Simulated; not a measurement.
# Ag6Sn2, revPBE: a self-consistent calculation at fixed positions

Program: an electronic-structure code (development build), plane waves with its own PAW datasets. The cell is strained, with displaced atoms. It was generated, and needn't be a real material.

## Input

Lengths are in Å, energies in eV and positions fractional. Keys for the starting density, mixing and convergence are left out.

```yaml
crystal:
  lattice:
    - [6.114887, 0.045844, 0.08904]
    - [0.03672, 4.834132, 0.006616]
    - [0.077348, 0.007175, 5.163254]
  atoms:
    - { symbol: Ag, position: [0.977518, 0.281928, 0.658328] }
    - { symbol: Ag, position: [0.534446, 0.373821, 0.565677] }
    - { symbol: Ag, position: [0.496379, 0.732281, 0.283159] }
    - { symbol: Ag, position: [0.973281, 0.757988, 0.275636] }
    - { symbol: Ag, position: [0.227437, 0.817543, 0.798692] }
    - { symbol: Ag, position: [0.750066, 0.199521, 0.156902] }
    - { symbol: Sn, position: [0.261993, 0.190704, 0.211389] }
    - { symbol: Sn, position: [0.742869, 0.768371, 0.772649] }
kpoints:
  mp_grid: { grid: [3, 4, 4], shift: [0.5, 0.5, 0.5] }
magnetization:
  spin_polarized: false
scf:
  occupations: { method: fermi_dirac, width: 0.0189 }
  lower_state_search: "off"
hamiltonian:
  pseudopotentials: { kind: paw }
  xc: revpbe
basis:
  ecutwfc: 420
```

## Result

- Free energy: -57635.6945 eV per cell, -7204.4618 eV per atom (its zero depends on the PAW datasets)
- Energy extrapolated to zero smearing: -57635.6934 eV per cell
- Valence electrons: 142
- k-points at the start of the run: 24
- Spin: not polarised

Electrons near each atom are the smooth valence density's integral over a sphere (radii in Å: Ag 1.40, Sn 1.40). The spheres may overlap, only waves up to 11 Å⁻¹ are summed, and the values aren't ionic charges.

| Atom | Electrons |
|---|---|
| Ag 1 | 18.10 |
| Ag 2 | 18.44 |
| Ag 3 | 18.36 |
| Ag 4 | 18.13 |
| Ag 5 | 18.02 |
| Ag 6 | 18.16 |
| Sn 7 | 12.31 |
| Sn 8 | 12.32 |

Long-wave Fourier components of the smooth valence density, as its integral over the cell times exp(-iG·r), in electrons:

| h k l | d, Å | Re | Im |
|---|---|---|---|
| 1 0 0 | 6.112 | 0.97 | 8.70 |
| 0 0 1 | 5.162 | -11.6 | -9.68 |
| 0 1 0 | 4.834 | 1.46 | 4.87 |
| 1 0 1 | 4.002 | 12.4 | 7.30 |
| 1 0 -1 | 3.887 | 0.32 | -10.4 |
| 1 1 0 | 3.820 | 20.5 | -8.27 |
| 1 -1 0 | 3.764 | -0.51 | -4.18 |
| 0 1 1 | 3.532 | 18.1 | 1.41 |
| 0 1 -1 | 3.524 | 13.6 | 13.0 |
| 1 1 1 | 3.101 | 9.78 | 6.41 |
| 1 -1 1 | 3.065 | -12.2 | -1.85 |
| 2 0 0 | 3.056 | 7.28 | -0.08 |
| 1 1 -1 | 3.041 | -14.0 | -2.73 |
| 1 -1 -1 | 3.018 | -11.0 | 6.15 |

This state isn't known to be the ground state.
